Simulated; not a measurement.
# Ge2Nd2Ir2, PBE: a self-consistent calculation at fixed positions

Program: an electronic-structure code (development build), plane waves with its own PAW datasets. The cell is a known structure type with other elements put in, then strained and with its atoms displaced. It was generated, and needn't be a real material.

## Input

Lengths are in Å, energies in eV and positions fractional. Keys for the starting density, mixing and convergence are left out.

```yaml
crystal:
  lattice:
    - [4.267199, 0.101835, 0.059434]
    - [0.101835, 4.321134, -0.04968]
    - [0.097406, -0.08142, 7.116486]
  atoms:
    - { symbol: Ge, position: [0.991791, 0.484627, 0.811598] }
    - { symbol: Ge, position: [0.522135, 0.983362, 0.177042] }
    - { symbol: Nd, position: [0.012772, 0.514895, 0.321937] }
    - { symbol: Nd, position: [0.493703, 0.992674, 0.684763] }
    - { symbol: Ir, position: [0.992068, 0.015935, 0.002256] }
    - { symbol: Ir, position: [0.480747, 0.514043, 0.997171] }
kpoints:
  mp_grid: { grid: [4, 4, 3], shift: [0.5, 0.0, 0.0] }
magnetization:
  spin_polarized: false
scf:
  occupations: { method: fermi_dirac }
  lower_state_search: "off"
hamiltonian:
  pseudopotentials: { kind: paw }
  xc: pbe
basis:
  ecutwfc: 420
```

## Result

- Free energy: -47123.2946 eV per cell, -7853.8824 eV per atom (its zero depends on the PAW datasets)
- Energy extrapolated to zero smearing: -47122.6785 eV per cell
- Valence electrons: 90
- k-points at the start of the run: 24
- Spin: not polarised

Electrons near each atom are the smooth valence density's integral over a sphere (radii in Å: Ge 1.40, Nd 1.40, Ir 1.40). The spheres may overlap, only waves up to 11 Å⁻¹ are summed, and the values aren't ionic charges.

| Atom | Electrons |
|---|---|
| Ge 1 | 13.29 |
| Ge 2 | 13.41 |
| Nd 3 | 11.54 |
| Nd 4 | 11.56 |
| Ir 5 | 16.13 |
| Ir 6 | 16.12 |

Long-wave Fourier components of the smooth valence density, as its integral over the cell times exp(-iG·r), in electrons:

| h k l | d, Å | Re | Im |
|---|---|---|---|
| 0 0 1 | 7.113 | 31.4 | 0.65 |
| 0 1 0 | 4.317 | 0.01 | 1.24 |
| 1 0 0 | 4.262 | 0.15 | 0.14 |
| 0 1 -1 | 3.730 | -1.31 | 4.47 |
| 1 0 1 | 3.703 | -0.33 | 4.68 |
| 0 1 1 | 3.652 | 3.25 | -5.59 |
| 1 0 -1 | 3.611 | -1.44 | -3.93 |
| 0 0 2 | 3.557 | -1.62 | -0.50 |
| 1 1 0 | 3.108 | -12.5 | -0.71 |
| 1 -1 0 | 2.963 | -12.3 | 6.28 |
| 1 1 1 | 2.852 | 19.3 | -1.12 |
| 1 1 -1 | 2.845 | 13.3 | -0.47 |
| 0 1 -2 | 2.778 | -0.51 | 22.5 |
| 1 -1 1 | 2.771 | 17.0 | 3.92 |

This state isn't known to be the ground state.
